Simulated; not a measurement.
# Sc2Al2O2C2N2Si2P2, r2SCAN: a self-consistent calculation at fixed positions

Program: an electronic-structure code (development build), plane waves with its own PAW datasets. The cell is a stack of two films. It was generated, and needn't be a real material.

## Input

Lengths are in Å, energies in eV and positions fractional. Keys for the starting density, mixing and convergence are left out.

```yaml
crystal:
  lattice:
    - [3.494758, -0.000209, 0.013901]
    - [1.747557, -2.97128, 0.072612]
    - [0.068746, -0.374963, 16.832305]
  atoms:
    - { symbol: Sc, position: [0.260661, 0.686454, 0.269005] }
    - { symbol: Sc, position: [0.601667, 0.986198, 0.544143] }
    - { symbol: Al, position: [0.901908, 0.373214, 0.4064] }
    - { symbol: Al, position: [0.601297, 0.006796, 0.149314] }
    - { symbol: O, position: [0.544728, 0.029435, 0.04229] }
    - { symbol: O, position: [0.920442, 0.40533, 0.49893] }
    - { symbol: C, position: [0.845146, 0.417463, 0.183216] }
    - { symbol: C, position: [0.579377, 0.061631, 0.346723] }
    - { symbol: "N", position: [0.718425, 0.690812, 0.745435] }
    - { symbol: "N", position: [0.030808, 0.078423, 0.929192] }
    - { symbol: Si, position: [0.386001, 0.390228, 0.721335] }
    - { symbol: Si, position: [0.822798, 0.634611, 0.883214] }
    - { symbol: P, position: [0.045596, 0.041694, 0.652659] }
    - { symbol: P, position: [0.427859, 0.285269, 0.830056] }
kpoints:
  mp_grid: { grid: [6, 6, 1], shift: [0.5, 0.5, 0.5] }
magnetization:
  spin_polarized: false
scf:
  occupations: { method: fermi_dirac, width: 0.0358 }
  lower_state_search: "off"
hamiltonian:
  pseudopotentials: { kind: paw }
  xc: r2scan
basis:
  ecutwfc: 500
```

## Result

- Free energy: -10560.6008 eV per cell, -754.3286 eV per atom (its zero depends on the PAW datasets)
- Energy extrapolated to zero smearing: -10560.5831 eV per cell
- Valence electrons: 76
- k-points at the start of the run: 18
- Spin: not polarised

Electrons near each atom are the smooth valence density's integral over a sphere (radii in Å: Sc 1.40, Al 1.40, O 0.95, C 1.06, N 1.02, Si 1.40, P 1.39). The spheres may overlap, only waves up to 11 Å⁻¹ are summed, and the values aren't ionic charges.

| Atom | Electrons |
|---|---|
| Sc 1 | 9.75 |
| Sc 2 | 9.99 |
| Al 3 | 3.60 |
| Al 4 | 3.11 |
| O 5 | 5.44 |
| O 6 | 5.98 |
| C 7 | 3.84 |
| C 8 | 3.72 |
| N 9 | 4.88 |
| N 10 | 4.62 |
| Si 11 | 4.86 |
| Si 12 | 4.38 |
| P 13 | 5.08 |
| P 14 | 5.67 |

Long-wave Fourier components of the smooth valence density, as its integral over the cell times exp(-iG·r), in electrons:

| h k l | d, Å | Re | Im |
|---|---|---|---|
| 0 0 1 | 16.820 | -7.04 | 1.53 |
| 0 0 2 | 8.410 | -2.46 | -0.07 |
| 0 0 3 | 5.606 | -4.40 | 9.26 |
| 0 0 4 | 4.205 | 12.9 | -7.32 |
| 0 0 5 | 3.364 | -9.50 | 3.35 |
| 1 0 0 | 3.012 | -4.23 | 6.23 |
| 1 1 0 | 3.012 | -7.68 | 0.38 |
| 1 1 1 | 2.980 | 5.83 | -5.68 |
| 1 0 -1 | 2.973 | 5.12 | -4.75 |
| 0 1 0 | 2.969 | 6.16 | -0.11 |
| 1 0 1 | 2.957 | -5.65 | -2.79 |
| 1 1 -1 | 2.949 | 2.04 | 5.91 |
| 0 1 1 | 2.946 | 4.45 | 2.26 |
| 0 1 -1 | 2.902 | -1.21 | -3.42 |

This state isn't known to be the ground state.
